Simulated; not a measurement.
# BiMgF4, a composed functional: a self-consistent calculation at fixed positions

Program: an electronic-structure code (development build), plane waves with its own PAW datasets. The cell is a known structure type with other elements put in, at an estimated volume. It was generated, and needn't be a real material.

## Input

Lengths are in Å, energies in eV and positions fractional. Keys for the starting density, mixing and convergence are left out.

```yaml
crystal:
  lattice:
    - [3.668554, 0.0, 0.0]
    - [0.0, 3.668554, 0.0]
    - [0.0, 0.0, 6.458522]
  atoms:
    - { symbol: Bi, position: [0.0, 0.0, 0.0] }
    - { symbol: Mg, position: [0.5, 0.5, 0.5] }
    - { symbol: F, position: [0.5, 0.0, 0.5] }
    - { symbol: F, position: [0.0, 0.5, 0.5] }
    - { symbol: F, position: [0.5, 0.5, 0.21] }
    - { symbol: F, position: [0.5, 0.5, 0.79] }
kpoints:
  mp_grid: { grid: [3, 3, 2], shift: [0, 0, 0] }
magnetization:
  spin_polarized: false
scf:
  occupations: { method: fermi_dirac }
hamiltonian:
  pseudopotentials: { kind: paw }
  xc:
    exchange: pbe
    correlation: pbe
    exx: { coeff: 0.281, omega: 0.246 }
basis:
  ecutwfc: 420
```

## Result

The hybrid ran on the mesh above. Its free energy and density were then corrected to a 5×5×3 mesh, by adding the change that a PBE run showed between the two meshes.

- Free energy: -17559.0058 eV per cell, -2926.5010 eV per atom (its zero depends on the PAW datasets)
- Valence electrons: 53
- k-points at the start of the run: 6
- Spin: not polarised

Electrons near each atom are the smooth valence density's integral over a sphere (radii in Å: Bi 1.40, Mg 1.40, F 0.96). The spheres may overlap, only waves up to 11 Å⁻¹ are summed, and the values aren't ionic charges.

| Atom | Electrons |
|---|---|
| Bi 1 | 12.23 |
| Mg 2 | 11.40 |
| F 3 | 6.84 |
| F 4 | 6.84 |
| F 5 | 6.71 |
| F 6 | 6.71 |

Long-wave Fourier components of the smooth valence density, as its integral over the cell times exp(-iG·r), in electrons:

| h k l | d, Å | Re | Im |
|---|---|---|---|
| 0 0 1 | 6.458 | -6.91 | 0.00 |
| 0 1 0 | 3.669 | -10.6 | 0.00 |
| 1 0 0 | 3.669 | -10.6 | 0.00 |
| 0 0 2 | 3.229 | 17.5 | 0.00 |
| 0 1 1 | 3.190 | 12.6 | 0.00 |
| 0 1 -1 | 3.190 | 12.6 | 0.00 |
| 1 0 1 | 3.190 | 12.6 | 0.00 |
| 1 0 -1 | 3.190 | 12.6 | 0.00 |
| 1 1 0 | 2.594 | 13.1 | 0.00 |
| 1 -1 0 | 2.594 | 13.1 | 0.00 |
| 0 1 2 | 2.424 | 8.14 | 0.00 |
| 0 1 -2 | 2.424 | 8.14 | 0.00 |
| 1 0 2 | 2.424 | 8.14 | 0.00 |
| 1 0 -2 | 2.424 | 8.14 | 0.00 |

This state isn't known to be the ground state.
